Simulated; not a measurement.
# Se2CeCs, r2SCAN: a self-consistent calculation at fixed positions

Program: an electronic-structure code (development build), plane waves with its own PAW datasets. The cell is a known structure type with other elements put in, at an estimated volume. It was generated, and needn't be a real material.

## Input

Lengths are in Å, energies in eV and positions fractional. Keys for the starting density, mixing and convergence are left out.

```yaml
crystal:
  lattice:
    - [2.213456, 3.833814, 0.0]
    - [-2.213456, 3.833814, 0.0]
    - [-2.213456, 1.277935, 7.956524]
  atoms:
    - { symbol: Se, position: [0.2345, 0.531, 0.7035] }
    - { symbol: Se, position: [0.7655, 0.469, 0.2965] }
    - { symbol: Ce, position: [0.5, 0.0, 0.5] }
    - { symbol: Cs, position: [0.0, 0.0, 0.0] }
kpoints:
  mp_grid: { grid: [5, 5, 3], shift: [0.0, 0.5, 0.5] }
magnetization:
  spin_polarized: false
scf:
  occupations: { method: fermi_dirac }
  lower_state_search: standard
hamiltonian:
  pseudopotentials: { kind: paw }
  xc: r2scan
basis:
  ecutwfc: 500
```

## Result

- Free energy: -23239.4123 eV per cell, -5809.8531 eV per atom (its zero depends on the PAW datasets)
- Energy extrapolated to zero smearing: -23239.2768 eV per cell
- Valence electrons: 53
- k-points at the start of the run: 24
- Spin: not polarised

Electrons near each atom are the smooth valence density's integral over a sphere (radii in Å: Se 1.40, Ce 1.40, Cs 1.40). The spheres may overlap, only waves up to 11 Å⁻¹ are summed, and the values aren't ionic charges.

| Atom | Electrons |
|---|---|
| Se 1 | 15.14 |
| Se 2 | 15.14 |
| Ce 3 | 9.23 |
| Cs 4 | 6.73 |

Long-wave Fourier components of the smooth valence density, as the integral over the cell of the density times exp(-iG·r), in electrons:

| h k l | d, Å | Re | Im |
|---|---|---|---|
| 0 0 1 | 7.957 | -11.4 | 0.00 |
| 0 0 2 | 3.978 | -10.1 | 0.00 |
| 0 1 1 | 3.785 | 0.61 | 0.00 |
| 1 0 0 | 3.785 | 0.61 | 0.00 |
| 1 1 0 | 3.785 | 0.61 | 0.00 |
| 1 1 1 | 3.650 | -14.0 | 0.00 |
| 1 0 -1 | 3.650 | -14.0 | 0.00 |
| 0 1 0 | 3.650 | -14.0 | 0.00 |
| 0 1 2 | 3.225 | 29.8 | 0.00 |
| 1 0 1 | 3.225 | 29.8 | 0.00 |
| 1 1 -1 | 3.225 | 29.8 | 0.00 |
| 1 0 -2 | 2.989 | 8.65 | 0.00 |
| 1 1 2 | 2.989 | 8.65 | 0.00 |
| 0 1 -1 | 2.989 | 8.65 | 0.00 |

This state isn't known to be the ground state. Spin polarisation was switched off, and a magnetic state may lie much lower.
